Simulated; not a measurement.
# O4Zr2, r2SCAN: a self-consistent calculation at fixed positions

Program: an electronic-structure code (development build), plane waves with its own PAW datasets. The cell is strained, with displaced atoms. It was generated, and needn't be a real material.

## Input

Lengths are in Å, energies in eV and positions fractional. Keys for the starting density, mixing and convergence are left out.

```yaml
crystal:
  lattice:
    - [3.55939813, -0.01568249, 0.06949803]
    - [-0.01568249, 3.65779731, 0.03875231]
    - [0.1002682, 0.05590986, 5.23782388]
  atoms:
    - { symbol: O, position: [0.00388793, 0.4844299, 0.07228111] }
    - { symbol: O, position: [0.02946268, 0.50618755, 0.54804534] }
    - { symbol: O, position: [0.50435534, 0.98544375, 0.45591533] }
    - { symbol: O, position: [0.52637424, 0.01166557, 0.96301327] }
    - { symbol: Zr, position: [0.98076495, 0.99831547, 0.98889318] }
    - { symbol: Zr, position: [0.50418542, 0.49467052, 0.50345065] }
kpoints:
  mp_grid: { grid: [5, 5, 4], shift: [0.5, 0.5, 0.0] }
magnetization:
  spin_polarized: false
scf:
  occupations: { method: cold, width: 0.0197 }
  lower_state_search: "off"
hamiltonian:
  pseudopotentials: { kind: paw }
  xc: r2scan
basis:
  ecutwfc: 500
```

## Result

- Free energy: -10666.0145 eV per cell, -1777.6691 eV per atom (its zero depends on the PAW datasets)
- Energy extrapolated to zero smearing: -10666.0145 eV per cell
- Valence electrons: 48
- k-points at the start of the run: 51
- Spin: not polarised

Electrons near each atom are the smooth valence density's integral over a sphere (radii in Å: O 0.95, Zr 1.40). The spheres may overlap, only waves up to 11 Å⁻¹ are summed, and the values aren't ionic charges.

| Atom | Electrons |
|---|---|
| O 1 | 5.95 |
| O 2 | 6.11 |
| O 3 | 6.00 |
| O 4 | 6.17 |
| Zr 5 | 12.02 |
| Zr 6 | 11.96 |

Long-wave Fourier components of the smooth valence density, as its integral over the cell times exp(-iG·r), in electrons:

| h k l | d, Å | Re | Im |
|---|---|---|---|
| 0 0 1 | 5.234 | -0.28 | -0.25 |
| 0 1 0 | 3.657 | 0.01 | -0.38 |
| 1 0 0 | 3.557 | -0.06 | 0.95 |
| 0 1 1 | 3.029 | 12.2 | -0.31 |
| 1 0 1 | 2.997 | 11.6 | 1.72 |
| 0 1 -1 | 2.968 | 12.1 | -1.76 |
| 1 0 -1 | 2.890 | 11.1 | 2.00 |
| 0 0 2 | 2.617 | 23.8 | -1.10 |
| 1 -1 0 | 2.562 | -6.67 | 2.23 |
| 1 1 0 | 2.538 | -6.53 | 1.98 |
| 1 1 1 | 2.323 | -0.55 | 1.66 |
| 1 -1 1 | 2.313 | 0.16 | 1.53 |
| 1 -1 -1 | 2.289 | 0.09 | -0.51 |
| 1 1 -1 | 2.247 | 0.82 | -0.48 |

This state isn't known to be the ground state.
